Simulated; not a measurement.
# K4Hf2, PBE: a self-consistent calculation at fixed positions

Program: an electronic-structure code (development build), plane waves with its own PAW datasets. The cell is a known structure type with other elements put in, at an estimated volume. It was generated, and needn't be a real material.

## Input

Lengths are in Å, energies in eV and positions fractional. Keys for the starting density, mixing and convergence are left out.

```yaml
crystal:
  lattice:
    - [3.346566, 5.790574, 0.0]
    - [3.346566, -5.790574, 0.0]
    - [0.0, 0.0, -7.058212]
  atoms:
    - { symbol: K, position: [0.6667, 0.3333, 0.75] }
    - { symbol: K, position: [0.3333, 0.6667, 0.25] }
    - { symbol: Hf, position: [0.3333, 0.6667, 0.75] }
    - { symbol: Hf, position: [0.6667, 0.3333, 0.25] }
    - { symbol: K, position: [0.0, 0.0, 0.0] }
    - { symbol: K, position: [0.0, 0.0, 0.5] }
kpoints:
  mp_grid: { grid: [3, 3, 3], shift: [0.0, 0.0, 0.5] }
magnetization:
  spin_polarized: false
scf:
  occupations: { method: fermi_dirac }
  lower_state_search: "off"
hamiltonian:
  pseudopotentials: { kind: paw }
  xc: pbe
basis:
  ecutwfc: 420
```

## Result

- Free energy: -37584.7982 eV per cell, -6264.1330 eV per atom (its zero depends on the PAW datasets)
- Energy extrapolated to zero smearing: -37584.5737 eV per cell
- Valence electrons: 88
- k-points at the start of the run: 8
- Spin: not polarised

Electrons near each atom are the smooth valence density's integral over a sphere (radii in Å: K 1.40, Hf 1.40). The spheres may overlap, only waves up to 11 Å⁻¹ are summed, and the values aren't ionic charges.

| Atom | Electrons |
|---|---|
| K 1 | 7.86 |
| K 2 | 7.86 |
| Hf 3 | 23.61 |
| Hf 4 | 23.61 |
| K 5 | 7.83 |
| K 6 | 7.83 |

Long-wave Fourier components of the smooth valence density, as its integral over the cell times exp(-iG·r), in electrons:

| h k l | d, Å | Re | Im |
|---|---|---|---|
| 0 1 0 | 5.795 | -15.5 | 0.00 |
| 1 0 0 | 5.795 | -15.5 | 0.00 |
| 1 -1 0 | 5.791 | -15.6 | 0.00 |
| 0 1 1 | 4.479 | -25.0 | 0.00 |
| 0 1 -1 | 4.479 | 25.0 | 0.00 |
| 1 0 1 | 4.479 | 25.0 | 0.00 |
| 1 0 -1 | 4.479 | -25.0 | 0.00 |
| 1 -1 1 | 4.477 | -25.0 | 0.00 |
| 1 -1 -1 | 4.477 | 25.0 | 0.00 |
| 0 0 2 | 3.529 | -37.5 | 0.00 |
| 1 1 0 | 3.347 | 58.7 | 0.00 |
| 1 -2 0 | 3.344 | 58.7 | 0.00 |
| 2 -1 0 | 3.344 | 58.7 | 0.00 |
| 0 1 2 | 3.014 | 32.5 | 0.00 |

This state isn't known to be the ground state.
